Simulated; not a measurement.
# Cs2PbCl6, r2SCAN50: a self-consistent calculation at fixed positions

Program: an electronic-structure code (development build), plane waves with its own PAW datasets. The cell is a known structure type with other elements put in, at an estimated volume. It was generated, and needn't be a real material.

## Input

Lengths are in Å, energies in eV and positions fractional. Keys for the starting density, mixing and convergence are left out.

```yaml
crystal:
  lattice:
    - [0.0, 5.061904, 5.061904]
    - [5.061904, 0.0, 5.061904]
    - [5.061904, 5.061904, 0.0]
  atoms:
    - { symbol: Cs, position: [0.25, 0.25, 0.25] }
    - { symbol: Cs, position: [0.75, 0.75, 0.75] }
    - { symbol: Pb, position: [0.0, 0.0, 0.0] }
    - { symbol: Cl, position: [0.76, 0.24, 0.24] }
    - { symbol: Cl, position: [0.24, 0.76, 0.24] }
    - { symbol: Cl, position: [0.24, 0.76, 0.76] }
    - { symbol: Cl, position: [0.76, 0.24, 0.76] }
    - { symbol: Cl, position: [0.24, 0.24, 0.76] }
    - { symbol: Cl, position: [0.76, 0.76, 0.24] }
kpoints:
  mp_grid: { grid: [2, 2, 2], shift: [0, 0, 0] }
magnetization:
  spin_polarized: false
scf:
  occupations: { method: fermi_dirac }
hamiltonian:
  pseudopotentials: { kind: paw }
  xc: r2scan50
basis:
  ecutwfc: 500
```

## Result

The hybrid ran on the mesh above. Its free energy and density were then corrected to a 3×3×3 mesh, by adding the change that an r2SCAN run showed between the two meshes.

- Free energy: -29801.8149 eV per cell, -3311.3128 eV per atom (its zero depends on the PAW datasets)
- Valence electrons: 74
- k-points at the start of the run: 3
- Spin: not polarised

Electrons near each atom are the smooth valence density's integral over a sphere (radii in Å: Cs 1.40, Pb 1.40, Cl 1.28). The spheres may overlap, only waves up to 11 Å⁻¹ are summed, and the values aren't ionic charges.

| Atom | Electrons |
|---|---|
| Cs 1 | 6.69 |
| Cs 2 | 6.69 |
| Pb 3 | 12.14 |
| Cl 4 | 6.28 |
| Cl 5 | 6.28 |
| Cl 6 | 6.28 |
| Cl 7 | 6.28 |
| Cl 8 | 6.28 |
| Cl 9 | 6.28 |

Long-wave Fourier components of the smooth valence density, as its integral over the cell times exp(-iG·r), in electrons:

| h k l | d, Å | Re | Im |
|---|---|---|---|
| 0 0 1 | 5.845 | 13.5 | 0.00 |
| 0 1 0 | 5.845 | 13.5 | 0.00 |
| 1 0 0 | 5.845 | 13.5 | 0.00 |
| 1 1 1 | 5.845 | 13.5 | 0.00 |
| 0 1 1 | 5.062 | 10.1 | 0.00 |
| 1 0 1 | 5.062 | 10.1 | 0.00 |
| 1 1 0 | 5.062 | 10.1 | 0.00 |
| 0 1 -1 | 3.579 | 8.05 | 0.00 |
| 1 0 -1 | 3.579 | 8.05 | 0.00 |
| 1 1 2 | 3.579 | 8.05 | 0.00 |
| 1 2 1 | 3.579 | 8.05 | 0.00 |
| 1 -1 0 | 3.579 | 8.05 | 0.00 |
| 2 1 1 | 3.579 | 8.05 | 0.00 |
| 0 1 2 | 3.052 | 7.06 | 0.00 |

This state isn't known to be the ground state.
